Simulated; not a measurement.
# F6MnAg, a composed functional: a self-consistent calculation at fixed positions

Program: an electronic-structure code (development build), plane waves with its own PAW datasets. The cell is a known structure type with other elements put in, at an estimated volume. It was generated, and needn't be a real material.

## Input

Lengths are in Å, energies in eV and positions fractional. Keys for the starting density, mixing and convergence are left out.

```yaml
crystal:
  lattice:
    - [5.18311504, 0.0, 0.0]
    - [-2.47126109, 4.55718302, 0.0]
    - [-0.12634358, -3.01045508, 4.83901049]
  atoms:
    - { symbol: F, position: [0.5802, 0.4397, 0.7236] }
    - { symbol: F, position: [0.4198, 0.5603, 0.2764] }
    - { symbol: Mn, position: [0.5, 0.0, 0.5] }
    - { symbol: F, position: [0.2685, 0.8775, 0.7277] }
    - { symbol: F, position: [0.7315, 0.1225, 0.2723] }
    - { symbol: F, position: [0.8632, 0.1258, 0.7329] }
    - { symbol: F, position: [0.1368, 0.8742, 0.2671] }
    - { symbol: Ag, position: [0.0, 0.0, 0.0] }
kpoints:
  mp_grid: { grid: [4, 5, 4], shift: [0.0, 0.0, 0.5] }
magnetization:
  spin_polarized: false
scf:
  occupations: { method: fermi_dirac, width: 0.0416 }
  lower_state_search: "off"
hamiltonian:
  pseudopotentials: { kind: paw }
  xc: { exchange: { rpbe: 0.49, b88: 0.51 }, correlation: pbesol }
basis:
  ecutwfc: 420
```

## Result

- Free energy: -16388.3208 eV per cell, -2048.5401 eV per atom (its zero depends on the PAW datasets)
- Energy extrapolated to zero smearing: -16388.2689 eV per cell
- Valence electrons: 76
- k-points at the start of the run: 40
- Spin: not polarised

Electrons near each atom are the smooth valence density's integral over a sphere (radii in Å: F 0.96, Mn 1.40, Ag 1.40). The spheres may overlap, only waves up to 11 Å⁻¹ are summed, and the values aren't ionic charges.

| Atom | Electrons |
|---|---|
| F 1 | 6.65 |
| F 2 | 6.65 |
| Mn 3 | 15.50 |
| F 4 | 6.65 |
| F 5 | 6.65 |
| F 6 | 6.66 |
| F 7 | 6.66 |
| Ag 8 | 17.86 |

Long-wave Fourier components of the smooth valence density, as its integral over the cell times exp(-iG·r), in electrons:

| h k l | d, Å | Re | Im |
|---|---|---|---|
| 0 0 1 | 4.839 | -1.92 | 0.00 |
| 0 1 -1 | 4.341 | -1.83 | 0.00 |
| 1 0 0 | 4.340 | -1.01 | 0.00 |
| 1 -1 0 | 4.271 | 0.47 | 0.00 |
| 0 1 0 | 3.869 | 31.8 | 0.00 |
| 1 0 -1 | 3.869 | 29.9 | 0.00 |
| 1 -1 1 | 3.777 | 30.5 | 0.00 |
| 0 1 -2 | 2.831 | 17.4 | 0.00 |
| 1 0 1 | 2.831 | 20.1 | 0.00 |
| 1 -1 -1 | 2.829 | 17.7 | 0.00 |
| 1 1 -1 | 2.651 | 8.72 | 0.00 |
| 1 -2 1 | 2.591 | 6.60 | 0.00 |
| 2 -1 0 | 2.591 | 5.28 | 0.00 |
| 0 1 1 | 2.455 | 5.26 | 0.00 |

This state isn't known to be the ground state.
